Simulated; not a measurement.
# HfGe6Fe6, a composed functional: a self-consistent calculation at fixed positions

Program: an electronic-structure code (development build), plane waves with its own PAW datasets. The cell matches entry 1008889 of the Crystallography Open Database, at 1.044 times its volume per atom.

## Input

Lengths are in Å, energies in eV and positions fractional. Keys for the starting density, mixing and convergence are left out.

```yaml
crystal:
  lattice:
    - [5.09792866, 0.0, 0.0]
    - [-2.54896433, 4.4149381, 0.0]
    - [0.0, 0.0, 8.13122157]
  atoms:
    - { symbol: Hf, position: [0.0, 0.0, 0.0] }
    - { symbol: Ge, position: [0.3333, 0.6667, 0.5] }
    - { symbol: Ge, position: [0.6666, 0.3333, 0.5] }
    - { symbol: Ge, position: [0.3333, 0.6667, 0.0] }
    - { symbol: Ge, position: [0.6666, 0.3333, 0.0] }
    - { symbol: Ge, position: [0.0, 0.0, 0.341] }
    - { symbol: Ge, position: [0.0, 0.0, 0.659] }
    - { symbol: Fe, position: [0.5, 0.0, 0.248] }
    - { symbol: Fe, position: [0.5, 0.5, 0.248] }
    - { symbol: Fe, position: [0.0, 0.5, 0.248] }
    - { symbol: Fe, position: [0.0, 0.5, 0.752] }
    - { symbol: Fe, position: [0.5, 0.5, 0.752] }
    - { symbol: Fe, position: [0.5, 0.0, 0.752] }
kpoints:
  mp_grid: { grid: [4, 4, 3], shift: [0.0, 0.0, 0.5] }
magnetization:
  spin_polarized: false
scf:
  occupations: { method: fermi_dirac }
  lower_state_search: "off"
hamiltonian:
  pseudopotentials: { kind: paw }
  xc: { exchange: { slater: 0.79, rpw86: 0.21 }, correlation: lda }
basis:
  ecutwfc: 420
```

## Result

- Free energy: -67703.9010 eV per cell, -5207.9924 eV per atom (its zero depends on the PAW datasets)
- Energy extrapolated to zero smearing: -67703.5311 eV per cell
- Valence electrons: 206
- k-points at the start of the run: 14
- Spin: not polarised

Electrons near each atom are the smooth valence density's integral over a sphere (radii in Å: Hf 1.40, Ge 1.40, Fe 1.40). The spheres may overlap, only waves up to 11 Å⁻¹ are summed, and the values aren't ionic charges.

| Atom | Electrons |
|---|---|
| Hf 1 | 23.91 |
| Ge 2 | 13.14 |
| Ge 3 | 13.14 |
| Ge 4 | 13.33 |
| Ge 5 | 13.33 |
| Ge 6 | 13.10 |
| Ge 7 | 13.10 |
| Fe 8 | 16.04 |
| Fe 9 | 16.04 |
| Fe 10 | 16.04 |
| Fe 11 | 16.04 |
| Fe 12 | 16.04 |
| Fe 13 | 16.04 |

Long-wave Fourier components of the smooth valence density, as its integral over the cell times exp(-iG·r), in electrons:

| h k l | d, Å | Re | Im |
|---|---|---|---|
| 0 0 1 | 8.131 | 11.3 | 0.00 |
| 0 1 0 | 4.415 | -6.05 | 0.00 |
| 1 0 0 | 4.415 | -6.06 | -0.01 |
| 1 -1 0 | 4.415 | -6.06 | -0.01 |
| 0 0 2 | 4.066 | -23.4 | 0.00 |
| 0 1 1 | 3.880 | 7.77 | 0.00 |
| 0 1 -1 | 3.880 | 7.77 | 0.00 |
| 1 0 1 | 3.880 | 7.77 | 0.00 |
| 1 0 -1 | 3.880 | 7.77 | 0.00 |
| 1 -1 1 | 3.880 | 7.77 | 0.00 |
| 1 -1 -1 | 3.880 | 7.77 | 0.00 |
| 0 1 2 | 2.991 | 12.9 | 0.00 |
| 0 1 -2 | 2.991 | 12.9 | 0.00 |
| 1 0 2 | 2.991 | 12.9 | -0.01 |

This state isn't known to be the ground state.
